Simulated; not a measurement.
# MgNbS5, LDA with spin-orbit coupling: a self-consistent calculation at fixed positions

Program: an electronic-structure code (development build), plane waves with its own PAW datasets. The cell is a known structure type with other elements put in, at an estimated volume. It was generated, and needn't be a real material.

## Input

Lengths are in Å, energies in eV and positions fractional. Keys for the starting density, mixing and convergence are left out.

```yaml
crystal:
  lattice:
    - [0.0, 0.0, 4.217107]
    - [4.325421, -3.643995, 2.108554]
    - [4.325421, 3.643995, -2.108554]
  atoms:
    - { symbol: Mg, position: [0.0, 0.0, 0.0] }
    - { symbol: Nb, position: [0.0, 0.5, 0.5], spin: 1, spin_axis: [0.7166, 0.6037, -0.34933] }
    - { symbol: S, position: [0.0, 0.74, 0.74] }
    - { symbol: S, position: [0.0, 0.26, 0.26] }
    - { symbol: S, position: [0.5, 0.5, 0.5] }
    - { symbol: S, position: [0.71, 0.79, 0.21] }
    - { symbol: S, position: [0.29, 0.21, 0.79] }
kpoints:
  mp_grid: { grid: [5, 3, 3], shift: [0.5, 0.0, 0.0] }
magnetization:
  noncollinear: true
  spin_orbit: true
scf:
  occupations: { method: gaussian, width: 0.0282 }
hamiltonian:
  pseudopotentials: { kind: paw_fr }
  xc: lda
basis:
  ecutwfc: 420
```

## Result

- Free energy: -10690.0942 eV per cell, -1527.1563 eV per atom (its zero depends on the PAW datasets)
- Energy extrapolated to zero smearing: -10690.0930 eV per cell
- Valence electrons: 53
- k-points at the start of the run: 23
- Spin: spinor wavefunctions, with every site's spin moment under 0.01 μB

Electrons near each atom are the smooth valence density's integral over a sphere (radii in Å: Mg 1.40, Nb 1.40, S 1.32). The spheres may overlap, only waves up to 11 Å⁻¹ are summed, and the values aren't ionic charges.

| Atom | Electrons |
|---|---|
| Mg 1 | 9.41 |
| Nb 2 | 13.36 |
| S 3 | 5.57 |
| S 4 | 5.57 |
| S 5 | 5.85 |
| S 6 | 5.50 |
| S 7 | 5.50 |

Long-wave Fourier components of the smooth valence density, as its integral over the cell times exp(-iG·r), in electrons:

| h k l | d, Å | Re | Im |
|---|---|---|---|
| 0 0 1 | 5.574 | -4.74 | 0.00 |
| 0 1 0 | 5.574 | -4.74 | 0.00 |
| 0 1 1 | 4.325 | 21.4 | 0.00 |
| 1 0 -1 | 3.791 | -4.75 | 0.00 |
| 1 1 0 | 3.791 | -4.75 | 0.00 |
| 1 1 -1 | 3.650 | 17.6 | 0.00 |
| 1 0 0 | 3.650 | 17.7 | 0.00 |
| 0 1 -1 | 3.644 | 20.2 | 0.00 |
| 1 0 -2 | 2.790 | 5.25 | 0.00 |
| 1 2 0 | 2.790 | 5.25 | 0.00 |
| 1 1 1 | 2.790 | 5.24 | 0.00 |
| 1 -1 -1 | 2.790 | 5.24 | 0.00 |
| 0 0 2 | 2.787 | 6.99 | 0.00 |
| 0 2 0 | 2.787 | 6.99 | 0.00 |

This state isn't known to be the ground state.
